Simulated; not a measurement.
# EuRhAl4Si2Ge, PBE: a self-consistent calculation at fixed positions

Program: an electronic-structure code (development build), plane waves with its own PAW datasets. The cell is a crystal's, with a point defect. It was generated, and needn't be a real material.

## Input

Lengths are in Å, energies in eV and positions fractional. Keys for the starting density, mixing and convergence are left out.

```yaml
crystal:
  lattice:
    - [4.317522, 0.094175, 0.047953]
    - [0.094175, 4.248579, 0.048352]
    - [0.095183, 0.095974, 8.582312]
  atoms:
    - { symbol: Eu, position: [0.019961, 0.018814, 0.489179] }
    - { symbol: Rh, position: [0.963647, 0.993569, 0.020934] }
    - { symbol: Al, position: [0.010224, 0.529085, 0.163669] }
    - { symbol: Al, position: [0.498286, 0.995275, 0.15168] }
    - { symbol: Al, position: [0.006378, 0.507073, 0.818539] }
    - { symbol: Al, position: [0.516305, 0.02857, 0.843306] }
    - { symbol: Si, position: [0.513667, 0.448654, 0.364068] }
    - { symbol: Si, position: [0.542549, 0.494965, 0.643907] }
    - { symbol: Ge, position: [0.452805, 0.636314, 0.008657] }
kpoints:
  mp_grid: { grid: [4, 4, 2], shift: [0.5, 0.0, 0.5] }
magnetization:
  spin_polarized: false
scf:
  occupations: { method: fermi_dirac }
  lower_state_search: "off"
hamiltonian:
  pseudopotentials: { kind: paw }
  xc: pbe
basis:
  ecutwfc: 420
```

## Result

- Free energy: -22878.9864 eV per cell, -2542.1096 eV per atom (its zero depends on the PAW datasets)
- Energy extrapolated to zero smearing: -22878.5509 eV per cell
- Valence electrons: 68
- k-points at the start of the run: 16
- Spin: not polarised

Electrons near each atom are the smooth valence density's integral over a sphere (radii in Å: Eu 1.40, Rh 1.40, Al 1.40, Si 1.40, Ge 1.40). The spheres may overlap, only waves up to 11 Å⁻¹ are summed, and the values aren't ionic charges.

| Atom | Electrons |
|---|---|
| Eu 1 | 14.72 |
| Rh 2 | 16.75 |
| Al 3 | 2.45 |
| Al 4 | 2.91 |
| Al 5 | 2.14 |
| Al 6 | 2.44 |
| Si 7 | 3.34 |
| Si 8 | 3.39 |
| Ge 9 | 13.79 |

Long-wave Fourier components of the smooth valence density, as its integral over the cell times exp(-iG·r), in electrons:

| h k l | d, Å | Re | Im |
|---|---|---|---|
| 0 0 1 | 8.579 | 14.3 | -3.63 |
| 1 0 0 | 4.314 | 10.1 | -1.07 |
| 0 0 2 | 4.290 | 33.4 | -3.24 |
| 0 1 0 | 4.245 | 14.0 | 7.05 |
| 1 0 1 | 3.888 | -7.85 | -1.13 |
| 0 1 1 | 3.838 | -3.12 | 8.36 |
| 1 0 -1 | 3.821 | -7.25 | 2.56 |
| 0 1 -1 | 3.772 | -3.82 | 12.8 |
| 1 1 0 | 3.094 | 28.7 | -4.38 |
| 1 0 2 | 3.075 | 11.4 | -2.32 |
| 0 1 2 | 3.051 | 16.0 | 5.92 |
| 1 0 -2 | 3.010 | 9.87 | -1.20 |
| 0 1 -2 | 2.985 | 12.4 | 7.37 |
| 1 -1 0 | 2.962 | 23.8 | 10.0 |

This state isn't known to be the ground state.
